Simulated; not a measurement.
# S, r2SCAN: a self-consistent calculation at fixed positions

Program: an electronic-structure code (development build), plane waves with its own PAW datasets. The system is an isolated atom, molecule or cluster in a periodic box.

## Input

Lengths are in Å, energies in eV and positions fractional. Keys for the starting density, mixing and convergence are left out.

```yaml
crystal:
  lattice:
    - [11.68438, 0.0, 0.0]
    - [0.0, 8.961333, 0.0]
    - [0.0, 0.0, 9.937797]
  atoms:
    - { symbol: S, position: [0.750443, 0.676586, 0.885121] }
kpoints:
  mp_grid: { grid: [1, 1, 1], shift: [0.0, 0.0, 0.0] }
magnetization:
  spin_polarized: false
scf:
  occupations: { method: fermi_dirac }
  lower_state_search: "off"
hamiltonian:
  pseudopotentials: { kind: paw }
  xc: r2scan
basis:
  ecutwfc: 500
```

## Result

- Free energy: -901.7071 eV per cell, -901.7071 eV per atom (its zero depends on the PAW datasets)
- Energy extrapolated to zero smearing: -901.5162 eV per cell
- Valence electrons: 6
- k-points at the start of the run: 1
- Spin: not polarised

Electrons near each atom are the smooth valence density's integral over a sphere (radii in Å: S 1.32). The spheres may overlap, only waves up to 11 Å⁻¹ are summed, and the values aren't ionic charges.

| Atom | Electrons |
|---|---|
| S 1 | 4.69 |

Long-wave Fourier components of the smooth valence density, as its integral over the cell times exp(-iG·r), in electrons:

| h k l | d, Å | Re | Im |
|---|---|---|---|
| 1 0 0 | 11.684 | 0.02 | 5.64 |
| 0 0 1 | 9.938 | 4.14 | 3.65 |
| 0 1 0 | 8.961 | -2.41 | 4.85 |
| 1 0 1 | 7.570 | -3.42 | 3.91 |
| 1 0 -1 | 7.570 | 3.44 | 3.89 |
| 1 1 0 | 7.111 | -4.57 | -2.26 |
| 1 -1 0 | 7.111 | 4.56 | -2.28 |
| 0 1 1 | 6.655 | -4.61 | 1.88 |
| 0 1 -1 | 6.655 | 1.28 | 4.81 |
| 2 0 0 | 5.842 | -4.72 | 0.03 |
| 1 1 1 | 5.783 | -1.79 | -4.34 |
| 1 1 -1 | 5.783 | -4.53 | 1.22 |
| 1 -1 1 | 5.783 | 4.54 | 1.20 |
| 1 -1 -1 | 5.783 | 1.76 | -4.35 |

This state isn't known to be the ground state.
